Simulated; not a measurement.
# N2Ti2I2, PBEsol: a self-consistent calculation at fixed positions

Program: an electronic-structure code (development build), plane waves with its own PAW datasets. The cell is strained, with displaced atoms. It was generated, and needn't be a real material.

## Input

Lengths are in Å, energies in eV and positions fractional. Keys for the starting density, mixing and convergence are left out.

```yaml
crystal:
  lattice:
    - [4.058526, -0.040236, -0.059033]
    - [-0.035887, 3.608904, -0.038347]
    - [-0.134139, -0.097695, 9.336356]
  atoms:
    - { symbol: "N", position: [0.994517, 0.0022, 0.969436] }
    - { symbol: "N", position: [0.532895, 0.535633, 0.045926] }
    - { symbol: Ti, position: [0.014872, 0.507604, 0.087935] }
    - { symbol: Ti, position: [0.518211, 0.985281, 0.926393] }
    - { symbol: I, position: [0.98039, 0.001734, 0.321808] }
    - { symbol: I, position: [0.503203, 0.528215, 0.690848] }
kpoints:
  mp_grid: { grid: [5, 5, 2], shift: [0.0, 0.0, 0.0] }
magnetization:
  spin_polarized: false
scf:
  occupations: { method: fermi_dirac, width: 0.1243 }
  lower_state_search: "off"
hamiltonian:
  pseudopotentials: { kind: paw }
  xc: pbesol
basis:
  ecutwfc: 420
```

## Result

- Free energy: -20576.2014 eV per cell, -3429.3669 eV per atom (its zero depends on the PAW datasets)
- Energy extrapolated to zero smearing: -20576.1935 eV per cell
- Valence electrons: 68
- k-points at the start of the run: 26
- Spin: not polarised

Electrons near each atom are the smooth valence density's integral over a sphere (radii in Å: N 1.02, Ti 1.40, I 1.40). The spheres may overlap, only waves up to 11 Å⁻¹ are summed, and the values aren't ionic charges.

| Atom | Electrons |
|---|---|
| N 1 | 4.85 |
| N 2 | 4.86 |
| Ti 3 | 11.17 |
| Ti 4 | 11.25 |
| I 5 | 15.10 |
| I 6 | 15.11 |

Long-wave Fourier components of the smooth valence density, as its integral over the cell times exp(-iG·r), in electrons:

| h k l | d, Å | Re | Im |
|---|---|---|---|
| 0 0 1 | 9.332 | 16.1 | -0.82 |
| 0 0 2 | 4.666 | -0.80 | -0.17 |
| 1 0 0 | 4.057 | 0.02 | 3.00 |
| 1 0 -1 | 3.761 | -1.48 | 28.4 |
| 1 0 1 | 3.681 | -0.52 | -27.1 |
| 0 1 0 | 3.608 | 0.27 | 3.93 |
| 0 1 -1 | 3.390 | 1.46 | 12.0 |
| 0 1 1 | 3.341 | -2.19 | -9.77 |
| 0 0 3 | 3.111 | 25.5 | -3.21 |
| 1 0 -2 | 3.107 | 2.29 | -5.87 |
| 1 0 2 | 3.018 | -1.24 | 5.64 |
| 0 1 -2 | 2.884 | 0.99 | -29.0 |
| 0 1 2 | 2.825 | 3.82 | 28.3 |
| 1 -1 0 | 2.724 | 11.5 | 4.58 |

This state isn't known to be the ground state.
